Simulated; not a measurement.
# BiKH2, PBE: a self-consistent calculation at fixed positions

Program: an electronic-structure code (development build), plane waves with its own PAW datasets. The cell is a known structure type with other elements put in, then strained and with its atoms displaced. It was generated, and needn't be a real material.

## Input

Lengths are in Å, energies in eV and positions fractional. Keys for the starting density, mixing and convergence are left out.

```yaml
crystal:
  lattice:
    - [1.781801, 3.122725, 0.075607]
    - [-1.93186, 3.209361, 0.036524]
    - [0.119721, -1.995237, 6.732016]
  atoms:
    - { symbol: Bi, position: [0.041496, 0.95262, 0.00164] }
    - { symbol: K, position: [0.428539, 0.526533, 0.492974] }
    - { symbol: H, position: [0.764752, 0.701264, 0.21305] }
    - { symbol: H, position: [0.319893, 0.262193, 0.777835] }
kpoints:
  mp_grid: { grid: [6, 6, 3], shift: [0.5, 0.0, 0.5] }
magnetization:
  spin_polarized: false
scf:
  occupations: { method: gaussian, width: 0.0712 }
  lower_state_search: "off"
hamiltonian:
  pseudopotentials: { kind: paw }
  xc: pbe
basis:
  ecutwfc: 420
```

## Result

- Free energy: -13964.4859 eV per cell, -3491.1215 eV per atom (its zero depends on the PAW datasets)
- Energy extrapolated to zero smearing: -13964.4836 eV per cell
- Valence electrons: 26
- k-points at the start of the run: 54
- Spin: not polarised

Electrons near each atom are the smooth valence density's integral over a sphere (radii in Å: Bi 1.40, K 1.40, H 0.66). The spheres may overlap, only waves up to 11 Å⁻¹ are summed, and the values aren't ionic charges.

| Atom | Electrons |
|---|---|
| Bi 1 | 12.65 |
| K 2 | 7.86 |
| H 3 | 0.56 |
| H 4 | 0.56 |

Long-wave Fourier components of the smooth valence density, as its integral over the cell times exp(-iG·r), in electrons:

| h k l | d, Å | Re | Im |
|---|---|---|---|
| 0 0 1 | 6.765 | 5.64 | -0.46 |
| 0 0 2 | 3.382 | 12.7 | 0.22 |
| 0 1 0 | 3.226 | 2.51 | 3.34 |
| 1 0 0 | 3.116 | 2.92 | -4.32 |
| 0 1 -1 | 3.112 | 11.4 | 1.25 |
| 1 1 -1 | 3.107 | 3.31 | -0.88 |
| 1 1 0 | 3.050 | 11.6 | 1.93 |
| 1 0 -1 | 2.966 | 10.8 | 0.47 |
| 0 1 1 | 2.746 | 12.7 | 1.62 |
| 1 0 1 | 2.712 | 12.0 | 0.01 |
| 1 1 -2 | 2.642 | 12.3 | 0.98 |
| 0 1 -2 | 2.547 | 1.82 | 3.09 |
| 1 1 1 | 2.538 | 1.77 | -1.13 |
| 1 0 -2 | 2.439 | 1.87 | -2.80 |

This state isn't known to be the ground state.
